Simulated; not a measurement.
# Zr5In2, RPBE: a self-consistent calculation at fixed positions

Program: an electronic-structure code (development build), plane waves with its own PAW datasets. The cell is a crystal's, with a point defect. It was generated, and needn't be a real material.

## Input

Lengths are in Å, energies in eV and positions fractional. Keys for the starting density, mixing and convergence are left out.

```yaml
crystal:
  lattice:
    - [9.093091, -0.064924, -0.01602]
    - [-0.032462, 4.490729, -0.04065]
    - [-0.00801, -0.04065, 4.438747]
  atoms:
    - { symbol: Zr, position: [0.020822, 0.488539, 0.484685] }
    - { symbol: Zr, position: [0.494404, 0.516285, 0.505358] }
    - { symbol: Zr, position: [0.261236, 0.971804, 0.477759] }
    - { symbol: Zr, position: [0.241809, 0.46191, 0.987397] }
    - { symbol: Zr, position: [0.749173, 0.498229, 0.03296] }
    - { symbol: In, position: [0.987196, 0.995342, 0.0129] }
    - { symbol: In, position: [0.506731, 0.001077, 0.008308] }
kpoints:
  mp_grid: { grid: [2, 4, 4], shift: [0.5, 0.0, 0.0] }
magnetization:
  spin_polarized: false
scf:
  occupations: { method: fermi_dirac, width: 0.0219 }
  lower_state_search: "off"
hamiltonian:
  pseudopotentials: { kind: paw }
  xc: rpbe
basis:
  ecutwfc: 420
```

## Result

- Free energy: -32165.1574 eV per cell, -4595.0225 eV per atom (its zero depends on the PAW datasets)
- Energy extrapolated to zero smearing: -32165.1508 eV per cell
- Valence electrons: 86
- k-points at the start of the run: 16
- Spin: not polarised

Electrons near each atom are the smooth valence density's integral over a sphere (radii in Å: Zr 1.40, In 1.40). The spheres may overlap, only waves up to 11 Å⁻¹ are summed, and the values aren't ionic charges.

| Atom | Electrons |
|---|---|
| Zr 1 | 10.02 |
| Zr 2 | 9.99 |
| Zr 3 | 10.10 |
| Zr 4 | 10.08 |
| Zr 5 | 9.86 |
| In 6 | 11.57 |
| In 7 | 11.59 |

Long-wave Fourier components of the smooth valence density, as its integral over the cell times exp(-iG·r), in electrons:

| h k l | d, Å | Re | Im |
|---|---|---|---|
| 1 0 0 | 9.092 | -0.39 | -11.3 |
| 2 0 0 | 4.546 | 11.1 | -0.64 |
| 0 1 0 | 4.490 | -5.21 | -0.13 |
| 0 0 1 | 4.438 | 11.2 | -4.12 |
| 1 -1 0 | 4.049 | -0.43 | -4.11 |
| 1 1 0 | 4.003 | -1.35 | -6.47 |
| 1 0 -1 | 3.994 | -0.13 | 11.2 |
| 1 0 1 | 3.982 | 2.04 | 8.81 |
| 2 -1 0 | 3.218 | 10.3 | 2.57 |
| 0 1 -1 | 3.186 | 9.75 | -1.96 |
| 2 0 -1 | 3.182 | -2.58 | -0.03 |
| 2 1 0 | 3.172 | 9.09 | 4.19 |
| 2 0 1 | 3.170 | -2.44 | 0.38 |
| 0 1 1 | 3.128 | 10.0 | -3.28 |

This state isn't known to be the ground state.
